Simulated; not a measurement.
# Ge2I4Tl2S4Cr2, a composed functional: a self-consistent calculation at fixed positions

Program: an electronic-structure code (development build), plane waves with its own PAW datasets. The cell is a stack of two films. It was generated, and needn't be a real material.

## Input

Lengths are in Å, energies in eV and positions fractional. Keys for the starting density, mixing and convergence are left out.

```yaml
crystal:
  lattice:
    - [7.660079, -0.000136, -0.000574]
    - [-0.946954, 3.68176, -1.9e-05]
    - [-0.000962, -0.000313, 12.84243]
  atoms:
    - { symbol: Ge, position: [0.23672, 0.631014, 0.092649] }
    - { symbol: Ge, position: [0.440921, 0.271871, 0.35651] }
    - { symbol: I, position: [0.6077, 0.864769, 0.2061] }
    - { symbol: I, position: [0.815004, 0.467792, 0.467427] }
    - { symbol: I, position: [0.955596, 0.99827, 0.047671] }
    - { symbol: I, position: [0.2083, 0.616712, 0.34696] }
    - { symbol: Tl, position: [0.96342, 0.889782, 0.621139] }
    - { symbol: Tl, position: [0.047947, 0.406186, 0.828667] }
    - { symbol: S, position: [0.623951, 0.170894, 0.601824] }
    - { symbol: S, position: [0.689402, 0.717629, 0.825693] }
    - { symbol: Cr, position: [0.481163, 0.727809, 0.678815] }
    - { symbol: Cr, position: [0.52609, 0.299118, 0.868384] }
    - { symbol: S, position: [0.303973, 0.143802, 0.765134] }
    - { symbol: S, position: [0.375073, 0.661986, 0.956446] }
kpoints:
  mp_grid: { grid: [3, 5, 2], shift: [0.0, 0.5, 0.5] }
magnetization:
  spin_polarized: false
scf:
  occupations: { method: fermi_dirac }
  lower_state_search: "off"
hamiltonian:
  pseudopotentials: { kind: paw }
  xc: { exchange: { rpw86: 0.55, slater: 0.45 }, correlation: pbe }
basis:
  ecutwfc: 420
```

## Result

- Free energy: -71177.0856 eV per cell, -5084.0775 eV per atom (its zero depends on the PAW datasets)
- Energy extrapolated to zero smearing: -71176.9242 eV per cell
- Valence electrons: 174
- k-points at the start of the run: 15
- Spin: not polarised

Electrons near each atom are the smooth valence density's integral over a sphere (radii in Å: Ge 1.40, I 1.40, Tl 1.40, S 1.32, Cr 1.40). The spheres may overlap, only waves up to 11 Å⁻¹ are summed, and the values aren't ionic charges.

| Atom | Electrons |
|---|---|
| Ge 1 | 13.02 |
| Ge 2 | 12.79 |
| I 3 | 15.07 |
| I 4 | 15.26 |
| I 5 | 15.05 |
| I 6 | 15.20 |
| Tl 7 | 11.33 |
| Tl 8 | 11.28 |
| S 9 | 5.62 |
| S 10 | 5.83 |
| Cr 11 | 13.47 |
| Cr 12 | 14.25 |
| S 13 | 5.51 |
| S 14 | 5.61 |

Long-wave Fourier components of the smooth valence density, as its integral over the cell times exp(-iG·r), in electrons:

| h k l | d, Å | Re | Im |
|---|---|---|---|
| 0 0 1 | 12.842 | 1.97 | 2.03 |
| 1 0 0 | 7.419 | -12.7 | -4.70 |
| 1 0 -1 | 6.424 | 12.2 | -13.3 |
| 1 0 1 | 6.423 | -5.47 | -11.1 |
| 0 0 2 | 6.421 | -6.52 | 8.09 |
| 1 0 -2 | 4.856 | 17.9 | 22.7 |
| 1 0 2 | 4.855 | 39.9 | -1.93 |
| 0 0 3 | 4.281 | 6.56 | -15.1 |
| 2 0 0 | 3.709 | 21.2 | 0.62 |
| 1 0 -3 | 3.708 | 15.7 | -10.2 |
| 1 0 3 | 3.708 | -19.0 | -43.5 |
| 1 -1 0 | 3.683 | -3.89 | 11.9 |
| 0 1 0 | 3.682 | -13.3 | 13.4 |
| 2 0 -1 | 3.564 | 13.4 | -37.6 |

This state isn't known to be the ground state.
